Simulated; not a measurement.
# DyCo5, r2SCAN: a self-consistent calculation at fixed positions

Program: an electronic-structure code (development build), plane waves with its own PAW datasets. The cell is a known structure type with other elements put in, then strained and with its atoms displaced. It was generated, and needn't be a real material.

## Input

Lengths are in Å, energies in eV and positions fractional. Keys for the starting density, mixing and convergence are left out.

```yaml
crystal:
  lattice:
    - [2.391774, 4.319468, 0.009713]
    - [-2.494798, 4.378949, 0.018281]
    - [-0.007042, 0.013282, 4.101469]
  atoms:
    - { symbol: Dy, position: [0.009535, 0.988222, 0.998609] }
    - { symbol: Co, position: [0.507328, 0.505698, 0.488669] }
    - { symbol: Co, position: [0.499607, 0.999849, 0.524565] }
    - { symbol: Co, position: [0.000985, 0.526823, 0.484054] }
    - { symbol: Co, position: [0.32028, 0.327216, 0.00177] }
    - { symbol: Co, position: [0.662364, 0.668229, 0.00382] }
kpoints:
  mp_grid: { grid: [4, 4, 5], shift: [0.5, 0.0, 0.5] }
magnetization:
  spin_polarized: false
scf:
  occupations: { method: fermi_dirac }
  lower_state_search: standard
hamiltonian:
  pseudopotentials: { kind: paw }
  xc: r2scan
basis:
  ecutwfc: 500
```

## Result

- Free energy: -36268.7220 eV per cell, -6044.7870 eV per atom (its zero depends on the PAW datasets)
- Energy extrapolated to zero smearing: -36268.4158 eV per cell
- Valence electrons: 105
- k-points at the start of the run: 40
- Spin: not polarised

Electrons near each atom are the smooth valence density's integral over a sphere (radii in Å: Dy 1.40, Co 1.39). The spheres may overlap, only waves up to 11 Å⁻¹ are summed, and the values aren't ionic charges.

| Atom | Electrons |
|---|---|
| Dy 1 | 17.83 |
| Co 2 | 16.80 |
| Co 3 | 16.84 |
| Co 4 | 16.87 |
| Co 5 | 16.75 |
| Co 6 | 16.81 |

Long-wave Fourier components of the smooth valence density, as its integral over the cell times exp(-iG·r), in electrons:

| h k l | d, Å | Re | Im |
|---|---|---|---|
| 1 1 0 | 4.348 | -14.7 | 0.42 |
| 0 1 0 | 4.304 | -12.8 | 3.94 |
| 1 0 0 | 4.216 | -12.9 | -1.14 |
| 0 0 1 | 4.101 | 1.13 | -0.62 |
| 1 1 1 | 2.993 | 11.1 | -3.12 |
| 0 1 1 | 2.978 | 13.3 | 2.59 |
| 1 1 -1 | 2.974 | 11.1 | -0.62 |
| 0 1 -1 | 2.960 | 12.5 | -6.19 |
| 1 0 1 | 2.940 | 13.0 | -3.83 |
| 1 0 -1 | 2.940 | 12.7 | 0.09 |
| 1 2 0 | 2.520 | 21.4 | 0.32 |
| 2 1 0 | 2.467 | 21.9 | 5.78 |
| 1 -1 0 | 2.443 | 21.7 | -2.43 |
| 2 2 0 | 2.174 | 31.0 | -5.97 |

This state isn't known to be the ground state.
